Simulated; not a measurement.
# Ge8O15N, PBE: a self-consistent calculation at fixed positions

Program: an electronic-structure code (development build), plane waves with its own PAW datasets. The cell is a crystal's, with a point defect. It was generated, and needn't be a real material.

## Input

Lengths are in Å, energies in eV and positions fractional. Keys for the starting density, mixing and convergence are left out.

```yaml
crystal:
  lattice:
    - [4.43368775, 4.43368775, 0.0]
    - [-4.43368775, 4.43368775, 0.0]
    - [0.0, 0.0, 5.85246783]
  atoms:
    - { symbol: Ge, position: [0.0, 0.002883937, 0.003678491] }
    - { symbol: Ge, position: [0.0, 0.002883937, 0.496321509] }
    - { symbol: Ge, position: [0.5, 0.5, 0.0] }
    - { symbol: Ge, position: [0.5, 0.5, 0.5] }
    - { symbol: Ge, position: [0.5, 0.0, 0.25] }
    - { symbol: Ge, position: [0.5, 0.0, 0.75] }
    - { symbol: Ge, position: [0.0, 0.5, 0.25] }
    - { symbol: Ge, position: [0.0, 0.495516078, 0.75] }
    - { symbol: O, position: [0.304, 0.0, 0.0] }
    - { symbol: O, position: [0.304, 0.0, 0.5] }
    - { symbol: O, position: [0.804, 0.5, 0.0] }
    - { symbol: O, position: [0.804, 0.5, 0.5] }
    - { symbol: O, position: [0.696, 0.0, 0.0] }
    - { symbol: O, position: [0.696, 0.0, 0.5] }
    - { symbol: O, position: [0.196, 0.5, 0.0] }
    - { symbol: O, position: [0.196, 0.5, 0.5] }
    - { symbol: O, position: [0.5, 0.696, 0.25] }
    - { symbol: O, position: [0.5, 0.696, 0.75] }
    - { symbol: O, position: [0.0, 0.196, 0.25] }
    - { symbol: O, position: [0.0, 0.196, 0.75] }
    - { symbol: O, position: [0.5, 0.304, 0.25] }
    - { symbol: O, position: [0.5, 0.304, 0.75] }
    - { symbol: O, position: [0.0, 0.804, 0.25] }
    - { symbol: "N", position: [0.0, 0.804, 0.75], spin: 1.0 }
kpoints:
  mp_grid: { grid: [3, 3, 3], shift: [0.0, 0.0, 0.0] }
magnetization:
  spin_polarized: true
scf:
  occupations: { method: fermi_dirac, width: 0.0503 }
hamiltonian:
  pseudopotentials: { kind: paw }
  xc: pbe
basis:
  ecutwfc: 420
```

## Result

- Free energy: -43251.9440 eV per cell, -1802.1643 eV per atom (its zero depends on the PAW datasets)
- Energy extrapolated to zero smearing: -43251.9440 eV per cell
- Valence electrons: 207
- k-points at the start of the run: 8
- Spin: collinear

Electrons near each atom are the smooth valence density's integral over a sphere (radii in Å: Ge 1.40, O 0.95, N 1.02). The spheres may overlap, only waves up to 11 Å⁻¹ are summed, and the values aren't ionic charges. The spin moments are the program's own, from other spheres that don't overlap.

| Atom | Electrons | Spin moment, μB |
|---|---|---|
| Ge 1 | 14.31 | 0.00 |
| Ge 2 | 14.31 | 0.00 |
| Ge 3 | 14.24 | 0.00 |
| Ge 4 | 14.24 | 0.00 |
| Ge 5 | 14.24 | 0.00 |
| Ge 6 | 14.24 | 0.00 |
| Ge 7 | 14.23 | 0.00 |
| Ge 8 | 14.32 | 0.00 |
| O 9 | 5.80 | 0.02 |
| O 10 | 5.80 | 0.02 |
| O 11 | 5.80 | 0.01 |
| O 12 | 5.80 | 0.01 |
| O 13 | 5.80 | 0.02 |
| O 14 | 5.80 | 0.02 |
| O 15 | 5.80 | 0.01 |
| O 16 | 5.80 | 0.01 |
| O 17 | 5.80 | 0.00 |
| O 18 | 5.80 | 0.00 |
| O 19 | 5.82 | 0.00 |
| O 20 | 5.81 | 0.01 |
| O 21 | 5.80 | 0.01 |
| O 22 | 5.80 | 0.00 |
| O 23 | 5.81 | -0.01 |
| N 24 | 4.85 | 0.62 |

Long-wave Fourier components of the smooth valence density, as its integral over the cell times exp(-iG·r), in electrons:

| h k l | d, Å | Re | Im |
|---|---|---|---|
| 0 1 0 | 6.270 | -0.35 | -1.77 |
| 1 0 0 | 6.270 | -1.00 | 0.00 |
| 0 0 1 | 5.853 | 0.00 | -1.62 |
| 1 1 0 | 4.434 | -0.34 | -1.68 |
| 1 -1 0 | 4.434 | -0.34 | 1.68 |
| 0 1 1 | 4.278 | 1.37 | -0.88 |
| 0 1 -1 | 4.278 | -1.37 | 0.88 |
| 1 0 1 | 4.278 | 0.00 | -1.55 |
| 1 0 -1 | 4.278 | 0.00 | 1.55 |
| 1 1 1 | 3.534 | 1.32 | -0.84 |
| 1 1 -1 | 3.534 | -1.32 | 0.84 |
| 1 -1 1 | 3.534 | -1.32 | -0.84 |
| 1 -1 -1 | 3.534 | 1.32 | 0.84 |
| 0 2 0 | 3.135 | 86.1 | -0.84 |

This state isn't known to be the ground state.
